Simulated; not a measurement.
# Be4Sr2N4S2Au4, PBE: a self-consistent calculation at fixed positions

Program: an electronic-structure code (development build), plane waves with its own PAW datasets. The cell is a stack of two films. It was generated, and needn't be a real material.

## Input

Lengths are in Å, energies in eV and positions fractional. Keys for the starting density, mixing and convergence are left out.

```yaml
crystal:
  lattice:
    - [5.237491, -0.071885, -0.023221]
    - [-0.212304, 5.288995, 0.051985]
    - [-0.041977, 0.092912, 9.649187]
  atoms:
    - { symbol: Be, position: [0.200755, 0.78722, 0.282168] }
    - { symbol: Be, position: [0.580825, 0.422591, 0.398896] }
    - { symbol: Be, position: [0.708597, 0.301633, 0.053863] }
    - { symbol: Be, position: [0.835849, 0.16699, 0.403454] }
    - { symbol: Sr, position: [0.700299, 0.803866, 0.171322] }
    - { symbol: Sr, position: [0.214004, 0.300278, 0.164366] }
    - { symbol: "N", position: [0.720435, 0.295114, 0.242917] }
    - { symbol: "N", position: [0.052967, 0.966257, 0.39192] }
    - { symbol: "N", position: [0.209536, 0.794903, 0.089163] }
    - { symbol: "N", position: [0.387476, 0.623519, 0.392608] }
    - { symbol: S, position: [0.840293, 0.929949, 0.767795] }
    - { symbol: S, position: [0.330372, 0.435461, 0.532082] }
    - { symbol: Au, position: [0.079588, 0.187209, 0.895576] }
    - { symbol: Au, position: [0.086523, 0.683258, 0.64649] }
    - { symbol: Au, position: [0.588622, 0.65386, 0.899569] }
    - { symbol: Au, position: [0.594504, 0.168049, 0.652982] }
kpoints:
  mp_grid: { grid: [4, 4, 2], shift: [0.5, 0.0, 0.5] }
magnetization:
  spin_polarized: false
scf:
  occupations: { method: fermi_dirac }
  lower_state_search: "off"
hamiltonian:
  pseudopotentials: { kind: paw }
  xc: pbe
basis:
  ecutwfc: 420
```

## Result

- Free energy: -63392.8671 eV per cell, -3962.0542 eV per atom (its zero depends on the PAW datasets)
- Energy extrapolated to zero smearing: -63392.7951 eV per cell
- Valence electrons: 136
- k-points at the start of the run: 16
- Spin: not polarised

Electrons near each atom are the smooth valence density's integral over a sphere (radii in Å: Be 1.31, Sr 1.40, N 1.02, S 1.32, Au 1.40). The spheres may overlap, only waves up to 11 Å⁻¹ are summed, and the values aren't ionic charges.

| Atom | Electrons |
|---|---|
| Be 1 | 3.09 |
| Be 2 | 3.62 |
| Be 3 | 1.90 |
| Be 4 | 2.78 |
| Sr 5 | 8.20 |
| Sr 6 | 8.22 |
| N 7 | 4.84 |
| N 8 | 4.78 |
| N 9 | 4.56 |
| N 10 | 5.18 |
| S 11 | 6.09 |
| S 12 | 6.21 |
| Au 13 | 17.91 |
| Au 14 | 18.01 |
| Au 15 | 17.85 |
| Au 16 | 18.03 |

Long-wave Fourier components of the smooth valence density, as its integral over the cell times exp(-iG·r), in electrons:

| h k l | d, Å | Re | Im |
|---|---|---|---|
| 0 0 1 | 9.648 | 7.05 | 23.7 |
| 0 1 0 | 5.285 | -0.83 | 1.77 |
| 1 0 0 | 5.230 | 1.46 | -1.55 |
| 0 0 2 | 4.824 | -8.14 | -6.26 |
| 0 1 1 | 4.673 | 1.13 | 2.32 |
| 1 0 -1 | 4.613 | 5.97 | 1.51 |
| 0 1 -1 | 4.598 | 0.98 | -2.28 |
| 1 0 1 | 4.583 | -2.60 | 6.66 |
| 1 -1 0 | 3.821 | 10.8 | 7.80 |
| 1 1 0 | 3.622 | 10.4 | 5.73 |
| 0 1 2 | 3.597 | -5.17 | 1.33 |
| 1 -1 -1 | 3.577 | 23.8 | 22.8 |
| 1 0 -2 | 3.560 | 0.30 | -11.7 |
| 1 0 2 | 3.532 | -3.52 | -9.43 |

This state isn't known to be the ground state.
